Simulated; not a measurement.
# Os2Ti2, r2SCAN0: a self-consistent calculation at fixed positions

Program: an electronic-structure code (development build), plane waves with its own PAW datasets. The cell is strained, with displaced atoms. It was generated, and needn't be a real material.

## Input

Lengths are in Å, energies in eV and positions fractional. Keys for the starting density, mixing and convergence are left out.

```yaml
crystal:
  lattice:
    - [2.981671, 0.030298, -3.131004]
    - [-0.001607, 3.090062, -0.031905]
    - [2.942752, -0.033512, 3.092084]
  atoms:
    - { symbol: Os, position: [0.001916, 0.01419, 0.007707], spin: 2.0 }
    - { symbol: Os, position: [0.514188, 0.021171, 0.488002], spin: 2.0 }
    - { symbol: Ti, position: [0.943788, 0.466245, 0.499432], spin: 1.0 }
    - { symbol: Ti, position: [0.483289, 0.48194, 0.995264], spin: 1.0 }
kpoints:
  mp_grid: { grid: [3, 4, 3], shift: [0, 0, 0] }
magnetization:
  spin_polarized: true
scf:
  occupations: { method: fermi_dirac, width: 0.1276 }
hamiltonian:
  pseudopotentials: { kind: paw }
  xc: r2scan0
basis:
  ecutwfc: 500
```

## Result

The hybrid ran on the mesh above. Its free energy and density were then corrected to a 4×6×4 mesh, by adding the change that an r2SCAN run showed between the two meshes.

- Free energy: -27796.1363 eV per cell, -6949.0341 eV per atom (its zero depends on the PAW datasets)
- Valence electrons: 56
- k-points at the start of the run: 19
- Spin: collinear, with every site's spin moment under 0.01 μB

Electrons near each atom are the smooth valence density's integral over a sphere (radii in Å: Os 1.40, Ti 1.40). The spheres may overlap, only waves up to 11 Å⁻¹ are summed, and the values aren't ionic charges.

| Atom | Electrons |
|---|---|
| Os 1 | 15.12 |
| Os 2 | 15.22 |
| Ti 3 | 11.54 |
| Ti 4 | 11.37 |

Long-wave Fourier components of the smooth valence density, as its integral over the cell times exp(-iG·r), in electrons:

| h k l | d, Å | Re | Im |
|---|---|---|---|
| 1 0 0 | 4.318 | -0.46 | 3.17 |
| 0 0 1 | 4.263 | 0.01 | -1.25 |
| 1 0 -1 | 3.111 | 4.35 | -4.39 |
| 0 1 0 | 3.090 | 4.05 | -4.56 |
| 1 0 1 | 2.962 | 4.13 | -4.20 |
| 1 1 0 | 2.529 | 0.96 | -1.09 |
| 0 1 -1 | 2.520 | 0.05 | 2.00 |
| 1 -1 0 | 2.497 | 0.01 | -0.67 |
| 0 1 1 | 2.484 | -0.14 | -0.12 |
| 1 1 -1 | 2.215 | 21.6 | 1.74 |
| 1 -1 -1 | 2.170 | 22.0 | 1.06 |
| 2 0 0 | 2.159 | 20.4 | 3.26 |
| 1 -1 1 | 2.139 | 21.6 | 1.70 |
| 1 1 1 | 2.137 | 20.5 | 2.31 |

This state isn't known to be the ground state.
